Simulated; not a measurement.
# Fe2K2Se4, LDA: a self-consistent calculation at fixed positions

Program: an electronic-structure code (development build), plane waves with its own PAW datasets. The cell is a known structure type with other elements put in, at an estimated volume. It was generated, and needn't be a real material.

## Input

Lengths are in Å, energies in eV and positions fractional. Keys for the starting density, mixing and convergence are left out.

```yaml
crystal:
  lattice:
    - [3.650074, 5.899319, 0.0]
    - [3.650074, -5.899319, 0.0]
    - [2.08531, 0.0, -5.10991]
  atoms:
    - { symbol: Fe, position: [0.0, 0.0, 0.75], spin: 4, spin_axis: [1.0, 0.0, 0.0] }
    - { symbol: Fe, position: [0.0, 0.0, 0.25], spin: 4, spin_axis: [-0.5, 0.86602, 0.0] }
    - { symbol: K, position: [0.354, 0.646, 0.75] }
    - { symbol: K, position: [0.646, 0.354, 0.25] }
    - { symbol: Se, position: [0.299, 0.079, 0.93] }
    - { symbol: Se, position: [0.921, 0.701, 0.57] }
    - { symbol: Se, position: [0.701, 0.921, 0.07] }
    - { symbol: Se, position: [0.079, 0.299, 0.43] }
kpoints:
  mp_grid: { grid: [3, 3, 4], shift: [0.0, 0.0, 0.0] }
magnetization:
  noncollinear: true
  spin_orbit: false
scf:
  occupations: { method: fermi_dirac, width: 0.0434 }
hamiltonian:
  pseudopotentials: { kind: paw }
  xc: lda
basis:
  ecutwfc: 420
```

## Result

- Free energy: -33370.4850 eV per cell, -4171.3106 eV per atom (its zero depends on the PAW datasets)
- Energy extrapolated to zero smearing: -33370.4813 eV per cell
- Valence electrons: 114
- k-points at the start of the run: 14
- Spin: spinor wavefunctions
- Total spin moment of the cell: about (0.0, 0.0, 0.0) μB

Electrons near each atom are the smooth valence density's integral over a sphere (radii in Å: Fe 1.40, K 1.40, Se 1.40). The spheres may overlap, only waves up to 11 Å⁻¹ are summed, and the values aren't ionic charges. The spin moments are the program's own, under a smooth weight round each atom that overlaps its neighbours', so an atom can show some of a neighbour's spin and they needn't add up to the total.

| Atom | Electrons | Spin moment (x, y, z), μB |
|---|---|---|
| Fe 1 | 16.01 | 2.05, -1.19, 0.00 |
| Fe 2 | 16.01 | -2.05, 1.19, 0.00 |
| K 3 | 7.79 | 0.00, 0.00, 0.00 |
| K 4 | 7.79 | 0.00, 0.00, 0.00 |
| Se 5 | 15.14 | -0.03, 0.02, 0.00 |
| Se 6 | 15.14 | -0.03, 0.02, 0.00 |
| Se 7 | 15.14 | 0.03, -0.02, 0.00 |
| Se 8 | 15.14 | 0.03, -0.02, 0.00 |

Long-wave Fourier components of the smooth valence density, as its integral over the cell times exp(-iG·r), in electrons:

| h k l | d, Å | Re | Im |
|---|---|---|---|
| 1 -1 0 | 5.899 | 35.8 | 0.00 |
| 0 1 0 | 5.865 | 36.4 | 0.00 |
| 1 0 0 | 5.865 | 36.4 | 0.00 |
| 1 0 1 | 4.689 | -12.8 | 0.00 |
| 0 1 1 | 4.689 | 12.8 | 0.00 |
| 1 -1 1 | 3.862 | 9.23 | 0.00 |
| 1 -1 -1 | 3.862 | -9.23 | 0.00 |
| 1 -2 0 | 3.399 | 26.0 | 0.00 |
| 2 -1 0 | 3.399 | 26.0 | 0.00 |
| 1 1 0 | 3.380 | 1.64 | 0.00 |
| 0 1 -1 | 3.347 | 38.4 | 0.00 |
| 1 0 -1 | 3.347 | -38.4 | 0.00 |
| 2 -1 1 | 3.116 | -22.7 | 0.00 |
| 1 -2 -1 | 3.116 | 22.7 | 0.00 |

This state isn't known to be the ground state.
